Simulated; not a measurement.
# Os8Hf8, BLYP +U: a self-consistent calculation at fixed positions

Program: an electronic-structure code (development build), plane waves with its own PAW datasets. The cell is a slab in vacuum. It was generated, and needn't be a real material.

## Input

Lengths are in Å, energies in eV and positions fractional. Keys for the starting density, mixing and convergence are left out.

```yaml
crystal:
  lattice:
    - [3.122773, 0.0, 0.0]
    - [-0.093228, -3.182348, 0.0]
    - [0.0, 0.0, 41.48449391]
  atoms:
    - { symbol: Os, position: [0.459198, 0.469926, 0.20489584] }
    - { symbol: Os, position: [0.591231, 0.501886, 0.28790591] }
    - { symbol: Os, position: [0.605385, 0.465526, 0.3666102] }
    - { symbol: Os, position: [0.662225, 0.447192, 0.44794198] }
    - { symbol: Os, position: [0.705329, 0.517575, 0.52167749] }
    - { symbol: Os, position: [0.686552, 0.477795, 0.59957478] }
    - { symbol: Os, position: [0.730801, 0.472612, 0.6748962] }
    - { symbol: Os, position: [0.874446, 0.472563, 0.75813995] }
    - { symbol: Hf, position: [0.990221, 0.994602, 0.25148875] }
    - { symbol: Hf, position: [0.142987, 0.97707, 0.32957262] }
    - { symbol: Hf, position: [0.077104, 0.96661, 0.40449009] }
    - { symbol: Hf, position: [0.195538, 0.046696, 0.4874105] }
    - { symbol: Hf, position: [0.205694, 0.982961, 0.56102918] }
    - { symbol: Hf, position: [0.218274, 0.995726, 0.64296416] }
    - { symbol: Hf, position: [0.25767, 0.050159, 0.71800572] }
    - { symbol: Hf, position: [0.265531, 0.983341, 0.79510417] }
kpoints:
  mp_grid: { grid: [6, 6, 1], shift: [0.0, 0.5, 0.0] }
magnetization:
  spin_polarized: false
scf:
  occupations: { method: fermi_dirac, width: 0.0432 }
  lower_state_search: "off"
hamiltonian:
  pseudopotentials: { kind: paw }
  xc: blyp
  hubbard:
    projectors: all-electron-ortho-atomic
    sites: [{ species: Os, l: d, u_eff: 0.79 }]
efield:
  axis: 3
  dipole_correction: true
basis:
  ecutwfc: 420
```

## Result

- Free energy: -217231.5263 eV per cell, -13576.9704 eV per atom (its zero depends on the PAW datasets)
- Energy extrapolated to zero smearing: -217231.5022 eV per cell
- Valence electrons: 336
- k-points at the start of the run: 18
- Spin: not polarised

Electrons near each atom are the smooth valence density's integral over a sphere (radii in Å: Os 1.40, Hf 1.40). The spheres may overlap, only waves up to 11 Å⁻¹ are summed, and the values aren't ionic charges.

| Atom | Electrons |
|---|---|
| Os 1 | 14.48 |
| Os 2 | 15.21 |
| Os 3 | 15.25 |
| Os 4 | 15.09 |
| Os 5 | 15.32 |
| Os 6 | 15.06 |
| Os 7 | 15.31 |
| Os 8 | 15.30 |
| Hf 9 | 24.35 |
| Hf 10 | 24.44 |
| Hf 11 | 24.37 |
| Hf 12 | 24.65 |
| Hf 13 | 24.44 |
| Hf 14 | 24.58 |
| Hf 15 | 24.42 |
| Hf 16 | 24.24 |

Eigenvalues of the Hubbard occupation matrices (for one spin):

- Os 1 5d: 0.53 0.65 0.70 0.81 0.83
- Os 2 5d: 0.59 0.60 0.78 0.79 0.81
- Os 3 5d: 0.58 0.60 0.79 0.80 0.81
- Os 4 5d: 0.58 0.59 0.78 0.79 0.81
- Os 5 5d: 0.58 0.60 0.79 0.80 0.81
- Os 6 5d: 0.57 0.58 0.79 0.80 0.81
- Os 7 5d: 0.58 0.61 0.79 0.80 0.80
- Os 8 5d: 0.61 0.62 0.76 0.77 0.79

Long-wave Fourier components of the smooth valence density, as its integral over the cell times exp(-iG·r), in electrons:

| h k l | d, Å | Re | Im |
|---|---|---|---|
| 0 0 1 | 41.484 | -158 | 8.76 |
| 0 0 2 | 20.742 | -58.8 | 4.62 |
| 0 0 3 | 13.828 | 20.9 | -3.83 |
| 0 0 4 | 10.371 | 41.5 | -10.4 |
| 0 0 5 | 8.297 | 8.81 | 1.92 |
| 0 0 6 | 6.914 | -9.94 | 4.59 |
| 0 0 7 | 5.926 | -28.5 | 12.4 |
| 0 0 8 | 5.186 | 3.43 | -10.2 |
| 0 0 9 | 4.609 | 13.4 | -10.4 |
| 0 0 10 | 4.148 | 7.80 | 2.66 |
| 0 0 11 | 3.771 | -0.91 | 2.60 |
| 0 0 12 | 3.457 | 4.86 | 37.2 |
| 0 0 13 | 3.191 | -39.1 | -59.5 |
| 0 1 0 | 3.182 | 66.2 | -10.3 |

This state isn't known to be the ground state.
